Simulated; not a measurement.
# Tm2S3SeRb2, r2SCAN: a self-consistent calculation at fixed positions

Program: an electronic-structure code (development build), plane waves with its own PAW datasets. The cell is a crystal's, with a point defect. It was generated, and needn't be a real material.

## Input

Lengths are in Å, energies in eV and positions fractional. Keys for the starting density, mixing and convergence are left out.

```yaml
crystal:
  lattice:
    - [5.817043, 3.48257, 0.081744]
    - [-1.937609, 3.480136, -0.006325]
    - [2.022403, 1.195168, 7.498753]
  atoms:
    - { symbol: Tm, position: [0.03481, 0.481734, 0.489543] }
    - { symbol: Tm, position: [0.50994, 0.003052, 0.496008] }
    - { symbol: S, position: [0.288281, 0.539662, 0.666603] }
    - { symbol: S, position: [0.772634, 0.966127, 0.722691] }
    - { symbol: Se, position: [0.235626, 0.022089, 0.260483] }
    - { symbol: S, position: [0.746827, 0.454276, 0.302922] }
    - { symbol: Rb, position: [0.988297, 0.006658, 0.98302] }
    - { symbol: Rb, position: [0.504241, 0.523115, 0.980448] }
kpoints:
  mp_grid: { grid: [3, 5, 3], shift: [0.0, 0.0, 0.5] }
magnetization:
  spin_polarized: false
scf:
  occupations: { method: gaussian, width: 0.0151 }
  lower_state_search: standard
hamiltonian:
  pseudopotentials: { kind: paw }
  xc: r2scan
basis:
  ecutwfc: 500
```

## Result

- Free energy: -40608.6791 eV per cell, -5076.0849 eV per atom (its zero depends on the PAW datasets)
- Energy extrapolated to zero smearing: -40608.6774 eV per cell
- Valence electrons: 98
- k-points at the start of the run: 23
- Spin: not polarised

Electrons near each atom are the smooth valence density's integral over a sphere (radii in Å: Tm 1.40, S 1.32, Se 1.40, Rb 1.40). The spheres may overlap, only waves up to 11 Å⁻¹ are summed, and the values aren't ionic charges.

| Atom | Electrons |
|---|---|
| Tm 1 | 20.86 |
| Tm 2 | 20.85 |
| S 3 | 5.52 |
| S 4 | 5.37 |
| Se 5 | 15.21 |
| S 6 | 5.38 |
| Rb 7 | 7.54 |
| Rb 8 | 7.56 |

Long-wave Fourier components of the smooth valence density, as its integral over the cell times exp(-iG·r), in electrons:

| h k l | d, Å | Re | Im |
|---|---|---|---|
| 0 0 1 | 7.470 | -33.4 | -10.3 |
| 1 0 0 | 6.442 | 0.24 | -11.8 |
| 1 0 1 | 5.861 | -9.81 | 2.28 |
| 1 0 -1 | 4.267 | 10.8 | 6.47 |
| 0 1 0 | 3.981 | 9.15 | -2.92 |
| 1 0 2 | 3.780 | -3.89 | 7.44 |
| 0 0 2 | 3.735 | 24.6 | 5.05 |
| 0 1 -1 | 3.519 | 5.60 | 10.5 |
| 0 1 1 | 3.508 | -2.94 | -5.11 |
| 1 1 0 | 3.435 | -22.0 | -6.34 |
| 2 0 1 | 3.361 | -23.3 | 17.6 |
| 1 -1 0 | 3.341 | -19.9 | -1.01 |
| 1 1 1 | 3.333 | 21.5 | -0.61 |
| 1 -1 1 | 3.255 | 21.6 | -3.69 |

This state isn't known to be the ground state.
